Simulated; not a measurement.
# Au2Sn2, PBE: a self-consistent calculation at fixed positions

Program: an electronic-structure code (development build), plane waves with its own PAW datasets. The cell is disordered. It was generated, and needn't be a real material.

## Input

Lengths are in Å, energies in eV and positions fractional. Keys for the starting density, mixing and convergence are left out.

```yaml
crystal:
  lattice:
    - [4.931139, 0.175854, -0.074755]
    - [0.016874, 3.744194, 0.768887]
    - [0.426977, -1.028359, 4.631338]
  atoms:
    - { symbol: Au, position: [0.276326, 0.435707, 0.266485] }
    - { symbol: Au, position: [0.794147, 0.133679, 0.104117] }
    - { symbol: Sn, position: [0.31752, 0.998357, 0.752417] }
    - { symbol: Sn, position: [0.832911, 0.625585, 0.657673] }
kpoints:
  mp_grid: { grid: [4, 5, 4], shift: [0.5, 0.0, 0.5] }
magnetization:
  spin_polarized: false
scf:
  occupations: { method: fermi_dirac }
  lower_state_search: "off"
hamiltonian:
  pseudopotentials: { kind: paw }
  xc: pbe
basis:
  ecutwfc: 420
```

## Result

- Free energy: -38346.7162 eV per cell, -9586.6790 eV per atom (its zero depends on the PAW datasets)
- Energy extrapolated to zero smearing: -38346.6799 eV per cell
- Valence electrons: 66
- k-points at the start of the run: 40
- Spin: not polarised

Electrons near each atom are the smooth valence density's integral over a sphere (radii in Å: Au 1.40, Sn 1.40). The spheres may overlap, only waves up to 11 Å⁻¹ are summed, and the values aren't ionic charges.

| Atom | Electrons |
|---|---|
| Au 1 | 17.81 |
| Au 2 | 17.82 |
| Sn 3 | 12.22 |
| Sn 4 | 12.23 |

Long-wave Fourier components of the smooth valence density, as its integral over the cell times exp(-iG·r), in electrons:

| h k l | d, Å | Re | Im |
|---|---|---|---|
| 1 0 0 | 4.920 | 2.66 | -0.88 |
| 0 0 1 | 4.752 | 4.88 | -4.85 |
| 0 1 0 | 3.819 | -0.65 | -8.89 |
| 1 0 1 | 3.540 | -3.01 | 7.04 |
| 1 0 -1 | 3.308 | 3.95 | 6.72 |
| 1 1 0 | 3.073 | -3.42 | 7.11 |
| 0 1 -1 | 3.003 | 25.4 | -18.9 |
| 1 -1 0 | 2.964 | -1.17 | 4.51 |
| 0 1 1 | 2.951 | -4.17 | -0.30 |
| 1 1 1 | 2.614 | 31.9 | -8.34 |
| 1 -1 1 | 2.579 | 19.7 | 5.95 |
| 1 1 -1 | 2.548 | -9.08 | 14.8 |
| 2 0 0 | 2.460 | -24.9 | 18.8 |
| 1 -1 -1 | 2.455 | -29.8 | 12.3 |

This state isn't known to be the ground state.
